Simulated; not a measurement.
# ZrBi, PBE: a self-consistent calculation at fixed positions

Program: an electronic-structure code (development build), plane waves with its own PAW datasets. The cell is a known structure type with other elements put in, then strained and with its atoms displaced. It was generated, and needn't be a real material.

## Input

Lengths are in Å, energies in eV and positions fractional. Keys for the starting density, mixing and convergence are left out.

```yaml
crystal:
  lattice:
    - [-0.088652, 3.01489, 3.05999]
    - [2.846779, -0.028438, 2.999777]
    - [2.882136, 2.990034, -0.063795]
  atoms:
    - { symbol: Zr, position: [0.983116, 0.933753, 0.064881] }
    - { symbol: Bi, position: [0.453435, 0.370705, 0.595791] }
kpoints:
  mp_grid: { grid: [5, 5, 5], shift: [0.5, 0.5, 0.0] }
magnetization:
  spin_polarized: false
scf:
  occupations: { method: fermi_dirac }
  lower_state_search: "off"
hamiltonian:
  pseudopotentials: { kind: paw }
  xc: pbe
basis:
  ecutwfc: 420
```

## Result

- Free energy: -16580.4701 eV per cell, -8290.2350 eV per atom (its zero depends on the PAW datasets)
- Energy extrapolated to zero smearing: -16580.4431 eV per cell
- Valence electrons: 27
- k-points at the start of the run: 63
- Spin: not polarised

Electrons near each atom are the smooth valence density's integral over a sphere (radii in Å: Zr 1.40, Bi 1.40). The spheres may overlap, only waves up to 11 Å⁻¹ are summed, and the values aren't ionic charges.

| Atom | Electrons |
|---|---|
| Zr 1 | 9.99 |
| Bi 2 | 13.14 |

Long-wave Fourier components of the smooth valence density, as its integral over the cell times exp(-iG·r), in electrons:

| h k l | d, Å | Re | Im |
|---|---|---|---|
| 1 0 0 | 3.525 | -1.97 | -1.96 |
| 0 0 1 | 3.484 | -1.26 | 2.49 |
| 0 1 0 | 3.430 | -0.02 | -3.86 |
| 1 1 1 | 3.386 | -1.19 | -3.58 |
| 1 1 0 | 3.060 | 8.85 | 10.2 |
| 1 0 1 | 3.016 | 13.2 | -4.17 |
| 0 1 1 | 2.907 | 13.0 | 1.63 |
| 1 0 -1 | 2.152 | 6.24 | 5.63 |
| 0 1 -1 | 2.150 | 3.25 | 7.58 |
| 2 1 1 | 2.146 | 7.01 | 4.33 |
| 1 -1 0 | 2.112 | 7.52 | -3.46 |
| 1 1 2 | 2.074 | 7.90 | -1.44 |
| 1 2 1 | 2.065 | 4.07 | 6.17 |
| 2 1 0 | 1.858 | 1.56 | -1.99 |

This state isn't known to be the ground state.
